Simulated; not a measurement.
# F6BaPb, a composed functional: a self-consistent calculation at fixed positions

Program: an electronic-structure code (development build), plane waves with its own PAW datasets. The cell is strained, with displaced atoms. It was generated, and needn't be a real material.

## Input

Lengths are in Å, energies in eV and positions fractional. Keys for the starting density, mixing and convergence are left out.

```yaml
crystal:
  lattice:
    - [4.927918, -0.051903, 0.017784]
    - [-0.637581, 4.906499, 0.0131]
    - [-0.561594, -0.640178, 4.858729]
  atoms:
    - { symbol: F, position: [0.281684, 0.274547, 0.859628] }
    - { symbol: F, position: [0.862276, 0.272477, 0.282292] }
    - { symbol: F, position: [0.269121, 0.860432, 0.270478] }
    - { symbol: F, position: [0.730573, 0.724442, 0.145629] }
    - { symbol: F, position: [0.728242, 0.140072, 0.734779] }
    - { symbol: F, position: [0.136329, 0.733774, 0.728814] }
    - { symbol: Ba, position: [0.489289, 0.491806, 0.501035] }
    - { symbol: Pb, position: [0.00594, 0.999002, 0.012734] }
kpoints:
  mp_grid: { grid: [4, 4, 4], shift: [0.0, 0.5, 0.5] }
magnetization:
  spin_polarized: false
scf:
  occupations: { method: cold, width: 0.0565 }
  lower_state_search: "off"
hamiltonian:
  pseudopotentials: { kind: paw }
  xc:
    exchange: { pbe: { weight: 1.0, kappa: 0.733, mu: 0.2793 } }
    correlation: { pbe: { weight: 1.0, beta: 0.0772 } }
basis:
  ecutwfc: 420
```

## Result

- Free energy: -22872.2772 eV per cell, -2859.0346 eV per atom (its zero depends on the PAW datasets)
- Energy extrapolated to zero smearing: -22872.2772 eV per cell
- Valence electrons: 66
- k-points at the start of the run: 32
- Spin: not polarised

Electrons near each atom are the smooth valence density's integral over a sphere (radii in Å: F 0.96, Ba 1.40, Pb 1.40). The spheres may overlap, only waves up to 11 Å⁻¹ are summed, and the values aren't ionic charges.

| Atom | Electrons |
|---|---|
| F 1 | 6.74 |
| F 2 | 6.73 |
| F 3 | 6.76 |
| F 4 | 6.75 |
| F 5 | 6.72 |
| F 6 | 6.73 |
| Ba 7 | 7.40 |
| Pb 8 | 12.52 |

Long-wave Fourier components of the smooth valence density, as the integral over the cell of the density times exp(-iG·r), in electrons:

| h k l | d, Å | Re | Im |
|---|---|---|---|
| 0 0 1 | 4.863 | 8.51 | -0.79 |
| 0 1 0 | 4.859 | 8.76 | -0.26 |
| 1 0 0 | 4.841 | 8.82 | -0.68 |
| 1 -1 0 | 3.727 | 5.32 | -1.13 |
| 0 1 -1 | 3.682 | 4.82 | 0.83 |
| 1 0 -1 | 3.671 | 4.55 | 0.83 |
| 0 1 1 | 3.235 | 16.6 | -0.05 |
| 1 0 1 | 3.232 | 15.7 | -1.23 |
| 1 1 0 | 3.193 | 16.3 | 0.54 |
| 1 -1 1 | 2.960 | 13.4 | -1.40 |
| 1 -1 -1 | 2.956 | 13.0 | -0.05 |
| 1 1 -1 | 2.902 | 13.9 | 0.29 |
| 1 1 1 | 2.485 | -20.4 | -0.03 |
| 0 0 2 | 2.431 | -12.6 | 0.05 |

This state isn't known to be the ground state.
